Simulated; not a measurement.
# IrCd2Na3O6, a composed functional: a self-consistent calculation at fixed positions

Program: an electronic-structure code (development build), plane waves with its own PAW datasets. The cell matches entry 2002775 of the Crystallography Open Database, at 1.028 times its volume per atom.

## Input

Lengths are in Å, energies in eV and positions fractional. Keys for the starting density, mixing and convergence are left out.

```yaml
crystal:
  lattice:
    - [2.85730583, 4.93608034, 0.0]
    - [2.85730583, -4.93608034, 0.0]
    - [1.95878078, 0.0, -5.39634725]
  atoms:
    - { symbol: Ir, position: [0.0, 0.0, 0.0] }
    - { symbol: Cd, position: [0.66744, 0.33256, 0.0] }
    - { symbol: Cd, position: [0.33256, 0.66744, 0.0] }
    - { symbol: Na, position: [0.5, 0.5, 0.5] }
    - { symbol: Na, position: [0.8322, 0.1678, 0.5] }
    - { symbol: Na, position: [0.1678, 0.8322, 0.5] }
    - { symbol: O, position: [0.6362, 0.9292, 0.2153] }
    - { symbol: O, position: [0.0708, 0.3638, 0.7847] }
    - { symbol: O, position: [0.3638, 0.0708, 0.7847] }
    - { symbol: O, position: [0.9292, 0.6362, 0.2153] }
    - { symbol: O, position: [0.7788, 0.7788, 0.7946] }
    - { symbol: O, position: [0.2212, 0.2212, 0.2054] }
kpoints:
  mp_grid: { grid: [4, 4, 4], shift: [0.5, 0.5, 0.5] }
magnetization:
  spin_polarized: false
scf:
  occupations: { method: fermi_dirac, width: 0.0173 }
  lower_state_search: "off"
hamiltonian:
  pseudopotentials: { kind: paw }
  xc: { exchange: r2scan, correlation: pbe }
basis:
  ecutwfc: 500
```

## Result

- Free energy: -36360.7740 eV per cell, -3030.0645 eV per atom (its zero depends on the PAW datasets)
- Energy extrapolated to zero smearing: -36360.7671 eV per cell
- Valence electrons: 120
- k-points at the start of the run: 20
- Spin: not polarised

Electrons near each atom are the smooth valence density's integral over a sphere (radii in Å: Ir 1.40, Cd 1.40, Na 1.40, O 0.95). The spheres may overlap, only waves up to 11 Å⁻¹ are summed, and the values aren't ionic charges.

| Atom | Electrons |
|---|---|
| Ir 1 | 16.29 |
| Cd 2 | 18.71 |
| Cd 3 | 18.71 |
| Na 4 | 8.40 |
| Na 5 | 8.39 |
| Na 6 | 8.39 |
| O 7 | 5.68 |
| O 8 | 5.68 |
| O 9 | 5.68 |
| O 10 | 5.68 |
| O 11 | 5.68 |
| O 12 | 5.68 |

Long-wave Fourier components of the smooth valence density, as its integral over the cell times exp(-iG·r), in electrons:

| h k l | d, Å | Re | Im |
|---|---|---|---|
| 0 0 1 | 5.396 | 32.7 | 0.00 |
| 1 -1 0 | 4.936 | 1.26 | 0.00 |
| 0 1 0 | 4.718 | 1.27 | 0.00 |
| 1 0 0 | 4.718 | 1.27 | 0.00 |
| 0 1 1 | 4.237 | 0.03 | 0.00 |
| 1 0 1 | 4.237 | 0.03 | 0.00 |
| 1 -1 1 | 3.642 | -2.20 | 0.00 |
| 1 -1 -1 | 3.642 | -2.20 | 0.00 |
| 0 1 -1 | 3.119 | -4.68 | 0.00 |
| 1 0 -1 | 3.119 | -4.68 | 0.00 |
| 1 1 1 | 2.818 | 13.6 | 0.00 |
| 1 -2 0 | 2.806 | 13.6 | 0.00 |
| 2 -1 0 | 2.806 | 13.6 | 0.00 |
| 0 1 2 | 2.720 | -7.18 | 0.00 |

This state isn't known to be the ground state.
